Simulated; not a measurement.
# In2Li2O4, r2SCAN: a self-consistent calculation at fixed positions

Program: an electronic-structure code (development build), plane waves with its own PAW datasets. The cell matches entry 1538284 of the Crystallography Open Database, at 1.001 times its volume per atom.

## Input

Lengths are in Å, energies in eV and positions fractional. Keys for the starting density, mixing and convergence are left out.

```yaml
crystal:
  lattice:
    - [-2.19005004, 2.19005004, 4.67624206]
    - [2.19005004, -2.19005004, 4.67624206]
    - [2.19005004, 2.19005004, -4.67624206]
  atoms:
    - { symbol: In, position: [0.0, 0.0, 0.0] }
    - { symbol: In, position: [0.75, 0.25, 0.5] }
    - { symbol: Li, position: [0.5, 0.5, 0.0] }
    - { symbol: Li, position: [0.25, 0.75, 0.5] }
    - { symbol: O, position: [0.25, 0.25, 0.0] }
    - { symbol: O, position: [0.0, 0.5, 0.5] }
    - { symbol: O, position: [0.5, 0.0, 0.5] }
    - { symbol: O, position: [0.75, 0.75, 0.0] }
kpoints:
  mp_grid: { grid: [5, 5, 6], shift: [0.0, 0.0, 0.0] }
magnetization:
  spin_polarized: false
scf:
  occupations: { method: fermi_dirac, width: 0.0929 }
  lower_state_search: "off"
hamiltonian:
  pseudopotentials: { kind: paw }
  xc: r2scan
basis:
  ecutwfc: 500
```

## Result

- Free energy: -13913.0411 eV per cell, -1739.1301 eV per atom (its zero depends on the PAW datasets)
- Energy extrapolated to zero smearing: -13913.0411 eV per cell
- Valence electrons: 56
- k-points at the start of the run: 48
- Spin: not polarised

Electrons near each atom are the smooth valence density's integral over a sphere (radii in Å: In 1.40, Li 1.40, O 0.95). The spheres may overlap, only waves up to 11 Å⁻¹ are summed, and the values aren't ionic charges.

| Atom | Electrons |
|---|---|
| In 1 | 11.48 |
| In 2 | 11.48 |
| Li 3 | 2.99 |
| Li 4 | 2.99 |
| O 5 | 5.68 |
| O 6 | 5.68 |
| O 7 | 5.68 |
| O 8 | 5.68 |

Long-wave Fourier components of the smooth valence density, as its integral over the cell times exp(-iG·r), in electrons:

| h k l | d, Å | Re | Im |
|---|---|---|---|
| 0 1 0 | 3.967 | 6.93 | -6.93 |
| 0 1 -1 | 3.967 | 6.93 | 6.93 |
| 1 0 0 | 3.967 | 6.93 | 6.93 |
| 1 0 -1 | 3.967 | 6.93 | -6.93 |
| 0 2 -1 | 2.582 | 0.34 | 0.00 |
| 1 1 0 | 2.582 | 0.34 | 0.00 |
| 1 1 -2 | 2.582 | 0.34 | 0.00 |
| 2 0 -1 | 2.582 | 0.34 | 0.00 |
| 1 2 -2 | 2.540 | 4.71 | -4.71 |
| 1 2 -1 | 2.540 | 4.71 | 4.71 |
| 2 1 -2 | 2.540 | 4.71 | 4.71 |
| 2 1 -1 | 2.540 | 4.71 | -4.71 |
| 2 2 -2 | 2.338 | 29.9 | 0.00 |
| 1 -1 1 | 2.190 | 27.8 | 0.00 |

This state isn't known to be the ground state.
